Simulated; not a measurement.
# ScPb, a composed functional: a self-consistent calculation at fixed positions

Program: an electronic-structure code (development build), plane waves with its own PAW datasets. The cell is a known structure type with other elements put in, at an estimated volume, with no exact symmetry. It was generated, and needn't be a real material.

## Input

Lengths are in Å, energies in eV and positions fractional. Keys for the starting density, mixing and convergence are left out.

```yaml
crystal:
  lattice:
    - [3.66938658, -0.00588147, -0.02652668]
    - [-0.00588147, 3.69929935, 0.07462702]
    - [-0.02652668, 0.07462702, 3.63429836]
  atoms:
    - { symbol: Sc, position: [0.505015, 0.507513, 0.538722] }
    - { symbol: Pb, position: [0.003414, 0.03839, 0.952061] }
kpoints:
  mp_grid: { grid: [5, 5, 5], shift: [0.5, 0.5, 0.0] }
magnetization:
  spin_polarized: false
scf:
  occupations: { method: fermi_dirac }
  lower_state_search: "off"
hamiltonian:
  pseudopotentials: { kind: paw }
  xc: { exchange: r2scan, correlation: pbesol }
basis:
  ecutwfc: 500
```

## Result

- Free energy: -14079.8885 eV per cell, -7039.9442 eV per atom (its zero depends on the PAW datasets)
- Energy extrapolated to zero smearing: -14079.8466 eV per cell
- Valence electrons: 25
- k-points at the start of the run: 63
- Spin: not polarised

Electrons near each atom are the smooth valence density's integral over a sphere (radii in Å: Sc 1.40, Pb 1.40). The spheres may overlap, only waves up to 11 Å⁻¹ are summed, and the values aren't ionic charges.

| Atom | Electrons |
|---|---|
| Sc 1 | 9.44 |
| Pb 2 | 12.22 |

Long-wave Fourier components of the smooth valence density, as its integral over the cell times exp(-iG·r), in electrons:

| h k l | d, Å | Re | Im |
|---|---|---|---|
| 0 1 0 | 3.697 | 1.52 | -1.85 |
| 1 0 0 | 3.669 | 1.77 | 0.04 |
| 0 0 1 | 3.632 | 1.56 | 4.47 |
| 0 1 1 | 2.645 | 11.9 | -1.23 |
| 1 -1 0 | 2.608 | 11.7 | 1.47 |
| 1 1 0 | 2.601 | 11.6 | -2.07 |
| 1 0 -1 | 2.600 | 11.4 | -0.84 |
| 1 0 1 | 2.563 | 11.2 | 0.23 |
| 0 1 -1 | 2.540 | 10.5 | -2.10 |
| 1 -1 -1 | 2.159 | 0.43 | -1.55 |
| 1 1 1 | 2.133 | 0.46 | 1.59 |
| 1 1 -1 | 2.096 | -0.50 | -3.14 |
| 1 -1 1 | 2.080 | -0.37 | 3.20 |
| 0 2 0 | 1.849 | 6.86 | -2.02 |

This state isn't known to be the ground state.
